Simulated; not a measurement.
# RuSr2H6, PBE: a self-consistent calculation at fixed positions

Program: an electronic-structure code (development build), plane waves with its own PAW datasets. The cell is strained, with displaced atoms. It was generated, and needn't be a real material.

## Input

Lengths are in Å, energies in eV and positions fractional. Keys for the starting density, mixing and convergence are left out.

```yaml
crystal:
  lattice:
    - [0.071751, 3.901088, 3.867756]
    - [3.833143, 0.062616, 3.876891]
    - [3.858699, 3.935778, 0.03706]
  atoms:
    - { symbol: Ru, position: [0.955283, 0.993628, 0.031116] }
    - { symbol: Sr, position: [0.313822, 0.249802, 0.212485] }
    - { symbol: Sr, position: [0.757119, 0.778513, 0.714185] }
    - { symbol: H, position: [0.747512, 0.215658, 0.205251] }
    - { symbol: H, position: [0.236935, 0.731829, 0.283268] }
    - { symbol: H, position: [0.278097, 0.763207, 0.779725] }
    - { symbol: H, position: [0.744085, 0.265877, 0.747912] }
    - { symbol: H, position: [0.238576, 0.240021, 0.746032] }
    - { symbol: H, position: [0.786334, 0.790104, 0.269629] }
kpoints:
  mp_grid: { grid: [4, 4, 4], shift: [0.5, 0.5, 0.0] }
magnetization:
  spin_polarized: false
scf:
  occupations: { method: fermi_dirac }
  lower_state_search: "off"
hamiltonian:
  pseudopotentials: { kind: paw }
  xc: pbe
basis:
  ecutwfc: 420
```

## Result

- Free energy: -13065.2999 eV per cell, -1451.7000 eV per atom (its zero depends on the PAW datasets)
- Energy extrapolated to zero smearing: -13065.2999 eV per cell
- Valence electrons: 42
- k-points at the start of the run: 32
- Spin: not polarised

Electrons near each atom are the smooth valence density's integral over a sphere (radii in Å: Ru 1.40, Sr 1.40, H 0.66). The spheres may overlap, only waves up to 11 Å⁻¹ are summed, and the values aren't ionic charges.

| Atom | Electrons |
|---|---|
| Ru 1 | 15.62 |
| Sr 2 | 8.10 |
| Sr 3 | 8.05 |
| H 4 | 0.81 |
| H 5 | 0.61 |
| H 6 | 0.65 |
| H 7 | 0.63 |
| H 8 | 0.62 |
| H 9 | 0.84 |

Long-wave Fourier components of the smooth valence density, as its integral over the cell times exp(-iG·r), in electrons:

| h k l | d, Å | Re | Im |
|---|---|---|---|
| 1 1 1 | 4.511 | 15.2 | 1.42 |
| 0 0 1 | 4.454 | 12.6 | -2.40 |
| 0 1 0 | 4.415 | 14.1 | 0.40 |
| 1 0 0 | 4.400 | 9.91 | 3.99 |
| 1 0 1 | 3.886 | 1.49 | 0.76 |
| 1 1 0 | 3.853 | 1.46 | 7.84 |
| 0 1 1 | 3.809 | 1.55 | -4.08 |
| 1 1 2 | 2.755 | 15.9 | 0.37 |
| 2 1 1 | 2.746 | 14.4 | 1.38 |
| 0 1 -1 | 2.727 | 15.0 | -0.51 |
| 1 2 1 | 2.725 | 15.8 | 0.25 |
| 1 0 -1 | 2.693 | 13.4 | 1.01 |
| 1 -1 0 | 2.687 | 14.7 | 1.26 |
| 2 1 2 | 2.361 | 6.95 | 1.44 |

This state isn't known to be the ground state.
